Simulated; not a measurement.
# Nb2Fe4O8, PBE +U: a self-consistent calculation at fixed positions

Program: an electronic-structure code (development build), plane waves with its own PAW datasets. The cell is a known structure type with other elements put in, at an estimated volume. It was generated, and needn't be a real material.

## Input

Lengths are in Å, energies in eV and positions fractional. Keys for the starting density, mixing and convergence are left out.

```yaml
crystal:
  lattice:
    - [0.0, 4.24829243, 4.24829243]
    - [4.24829243, 0.0, 4.24829243]
    - [4.24829243, 4.24829243, 0.0]
  atoms:
    - { symbol: Nb, position: [0.125, 0.125, 0.125] }
    - { symbol: Nb, position: [0.875, 0.875, 0.875] }
    - { symbol: Fe, position: [0.5, 0.5, 0.5] }
    - { symbol: Fe, position: [0.0, 0.5, 0.5] }
    - { symbol: Fe, position: [0.5, 0.5, 0.0] }
    - { symbol: Fe, position: [0.5, 0.0, 0.5] }
    - { symbol: O, position: [0.2602, 0.2602, 0.2602] }
    - { symbol: O, position: [0.2806, 0.7398, 0.7398] }
    - { symbol: O, position: [0.2602, 0.2602, 0.7194] }
    - { symbol: O, position: [0.7398, 0.2806, 0.7398] }
    - { symbol: O, position: [0.7194, 0.2602, 0.2602] }
    - { symbol: O, position: [0.7398, 0.7398, 0.7398] }
    - { symbol: O, position: [0.2602, 0.7194, 0.2602] }
    - { symbol: O, position: [0.7398, 0.7398, 0.2806] }
kpoints:
  mp_grid: { grid: [4, 4, 4], shift: [0.0, 0.0, 0.0] }
magnetization:
  spin_polarized: true
scf:
  occupations: { method: tetrahedron }
hamiltonian:
  pseudopotentials: { kind: paw }
  xc: pbe
  hubbard:
    projectors: all-electron-ortho-atomic
    sites: [{ species: Fe, l: d, u_eff: 4.63 }]
basis:
  ecutwfc: 420
```

## Result

- Free energy: -31559.8173 eV per cell, -2254.2727 eV per atom (its zero depends on the PAW datasets)
- Valence electrons: 138
- k-points at the start of the run: 36 (the crystal's symmetry wasn't imposed)
- Spin: collinear
- Total spin moment of the cell: about 14.0 μB

Electrons near each atom are the smooth valence density's integral over a sphere (radii in Å: Nb 1.40, Fe 1.40, O 0.95). The spheres may overlap, only waves up to 11 Å⁻¹ are summed, and the values aren't ionic charges. The spin moments are the program's own, from other spheres that don't overlap.

| Atom | Electrons | Spin moment, μB |
|---|---|---|
| Nb 1 | 11.77 | -0.33 |
| Nb 2 | 11.77 | -0.33 |
| Fe 3 | 15.91 | 3.33 |
| Fe 4 | 15.91 | 3.33 |
| Fe 5 | 15.90 | 3.33 |
| Fe 6 | 15.90 | 3.33 |
| O 7 | 5.78 | 0.06 |
| O 8 | 5.78 | 0.06 |
| O 9 | 5.78 | 0.06 |
| O 10 | 5.78 | 0.06 |
| O 11 | 5.78 | 0.06 |
| O 12 | 5.78 | 0.06 |
| O 13 | 5.78 | 0.06 |
| O 14 | 5.78 | 0.06 |

Long-wave Fourier components of the smooth valence density, as its integral over the cell times exp(-iG·r), in electrons:

| h k l | d, Å | Re | Im |
|---|---|---|---|
| 0 0 1 | 4.905 | -18.0 | 0.00 |
| 0 1 0 | 4.905 | -18.0 | 0.00 |
| 1 0 0 | 4.905 | -18.0 | 0.00 |
| 1 1 1 | 4.905 | 18.0 | 0.00 |
| 0 1 -1 | 3.004 | 14.1 | 0.00 |
| 1 0 -1 | 3.004 | 14.1 | 0.00 |
| 1 1 2 | 3.004 | -14.1 | 0.00 |
| 1 2 1 | 3.004 | -14.1 | 0.00 |
| 1 -1 0 | 3.004 | 14.1 | 0.00 |
| 2 1 1 | 3.004 | -14.1 | 0.00 |
| 0 1 2 | 2.562 | -27.8 | 0.00 |
| 0 2 1 | 2.562 | -27.4 | 0.00 |
| 1 0 2 | 2.562 | -27.4 | 0.00 |
| 1 1 -1 | 2.562 | 27.4 | 0.00 |

This state isn't known to be the ground state.
